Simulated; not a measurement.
# Co2Re6, r2SCAN: a self-consistent calculation at fixed positions

Program: an electronic-structure code (development build), plane waves with its own PAW datasets. The cell is a known structure type with other elements put in, at an estimated volume. It was generated, and needn't be a real material.

## Input

Lengths are in Å, energies in eV and positions fractional. Keys for the starting density, mixing and convergence are left out.

```yaml
crystal:
  lattice:
    - [4.599234, 0.0, 0.0]
    - [0.0, 4.599234, 0.0]
    - [0.0, 0.0, 4.599234]
  atoms:
    - { symbol: Co, position: [0.0, 0.0, 0.0] }
    - { symbol: Co, position: [0.5, 0.5, 0.5] }
    - { symbol: Re, position: [0.25, 0.0, 0.5] }
    - { symbol: Re, position: [0.5, 0.75, 0.0] }
    - { symbol: Re, position: [0.75, 0.0, 0.5] }
    - { symbol: Re, position: [0.5, 0.25, 0.0] }
    - { symbol: Re, position: [0.0, 0.5, 0.75] }
    - { symbol: Re, position: [0.0, 0.5, 0.25] }
kpoints:
  mp_grid: { grid: [4, 4, 4], shift: [0.0, 0.0, 0.0] }
magnetization:
  spin_polarized: false
scf:
  occupations: { method: cold, width: 0.0253 }
  lower_state_search: "off"
hamiltonian:
  pseudopotentials: { kind: paw }
  xc: r2scan
basis:
  ecutwfc: 500
```

## Result

- Free energy: -75544.7108 eV per cell, -9443.0888 eV per atom (its zero depends on the PAW datasets)
- Energy extrapolated to zero smearing: -75544.7117 eV per cell
- Valence electrons: 124
- k-points at the start of the run: 10
- Spin: not polarised

Electrons near each atom are the smooth valence density's integral over a sphere (radii in Å: Co 1.39, Re 1.40). The spheres may overlap, only waves up to 11 Å⁻¹ are summed, and the values aren't ionic charges.

| Atom | Electrons |
|---|---|
| Co 1 | 17.71 |
| Co 2 | 17.71 |
| Re 3 | 14.57 |
| Re 4 | 14.57 |
| Re 5 | 14.57 |
| Re 6 | 14.57 |
| Re 7 | 14.57 |
| Re 8 | 14.57 |

Long-wave Fourier components of the smooth valence density, as its integral over the cell times exp(-iG·r), in electrons:

| h k l | d, Å | Re | Im |
|---|---|---|---|
| 0 1 1 | 3.252 | 8.41 | 0.00 |
| 0 1 -1 | 3.252 | 8.41 | 0.00 |
| 1 0 1 | 3.252 | 8.41 | 0.00 |
| 1 0 -1 | 3.252 | 8.41 | 0.00 |
| 1 1 0 | 3.252 | 8.41 | 0.00 |
| 1 -1 0 | 3.252 | 8.41 | 0.00 |
| 0 0 2 | 2.300 | 33.3 | 0.00 |
| 0 2 0 | 2.300 | 33.3 | 0.00 |
| 2 0 0 | 2.300 | 33.3 | 0.00 |
| 0 1 2 | 2.057 | 19.1 | 0.00 |
| 0 1 -2 | 2.057 | 19.1 | 0.00 |
| 0 2 1 | 2.057 | -19.1 | 0.00 |
| 0 2 -1 | 2.057 | -19.1 | 0.00 |
| 1 0 2 | 2.057 | -19.1 | 0.00 |

This state isn't known to be the ground state.
